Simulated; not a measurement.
# CaSb2Si2, PBEsol: a self-consistent calculation at fixed positions

Program: an electronic-structure code (development build), plane waves with its own PAW datasets. The cell is a known structure type with other elements put in, at an estimated volume. It was generated, and needn't be a real material.

## Input

Lengths are in Å, energies in eV and positions fractional. Keys for the starting density, mixing and convergence are left out.

```yaml
crystal:
  lattice:
    - [0.0, 4.645368, 0.0]
    - [4.645368, 0.0, 0.0]
    - [2.322684, 2.322684, -5.387337]
  atoms:
    - { symbol: Ca, position: [0.0, 0.0, 0.0] }
    - { symbol: Sb, position: [0.75, 0.25, 0.5] }
    - { symbol: Sb, position: [0.25, 0.75, 0.5] }
    - { symbol: Si, position: [0.362, 0.362, 0.276] }
    - { symbol: Si, position: [0.638, 0.638, 0.724] }
kpoints:
  mp_grid: { grid: [4, 4, 4], shift: [0.0, 0.0, 0.5] }
magnetization:
  spin_polarized: false
scf:
  occupations: { method: fermi_dirac }
  lower_state_search: "off"
hamiltonian:
  pseudopotentials: { kind: paw }
  xc: pbesol
basis:
  ecutwfc: 420
```

## Result

- Free energy: -15851.7279 eV per cell, -3170.3456 eV per atom (its zero depends on the PAW datasets)
- Energy extrapolated to zero smearing: -15851.6887 eV per cell
- Valence electrons: 48
- k-points at the start of the run: 11
- Spin: not polarised

Electrons near each atom are the smooth valence density's integral over a sphere (radii in Å: Ca 1.40, Sb 1.40, Si 1.40). The spheres may overlap, only waves up to 11 Å⁻¹ are summed, and the values aren't ionic charges.

| Atom | Electrons |
|---|---|
| Ca 1 | 8.33 |
| Sb 2 | 13.33 |
| Sb 3 | 13.33 |
| Si 4 | 3.37 |
| Si 5 | 3.37 |

Long-wave Fourier components of the smooth valence density, as its integral over the cell times exp(-iG·r), in electrons:

| h k l | d, Å | Re | Im |
|---|---|---|---|
| 0 0 1 | 5.387 | -17.9 | 0.00 |
| 0 1 0 | 4.266 | 4.27 | 0.00 |
| 0 1 1 | 4.266 | 4.27 | 0.00 |
| 1 0 0 | 4.266 | 4.27 | 0.00 |
| 1 0 1 | 4.266 | 4.27 | 0.00 |
| 1 1 1 | 3.285 | -10.4 | 0.00 |
| 1 -1 0 | 3.285 | -10.4 | 0.00 |
| 0 1 2 | 2.841 | 6.82 | 0.00 |
| 0 1 -1 | 2.841 | 6.82 | 0.00 |
| 1 0 2 | 2.841 | 6.82 | 0.00 |
| 1 0 -1 | 2.841 | 6.82 | 0.00 |
| 1 1 0 | 2.805 | 21.6 | 0.00 |
| 1 1 2 | 2.805 | 21.6 | 0.00 |
| 1 -1 1 | 2.805 | 21.6 | 0.00 |

This state isn't known to be the ground state.
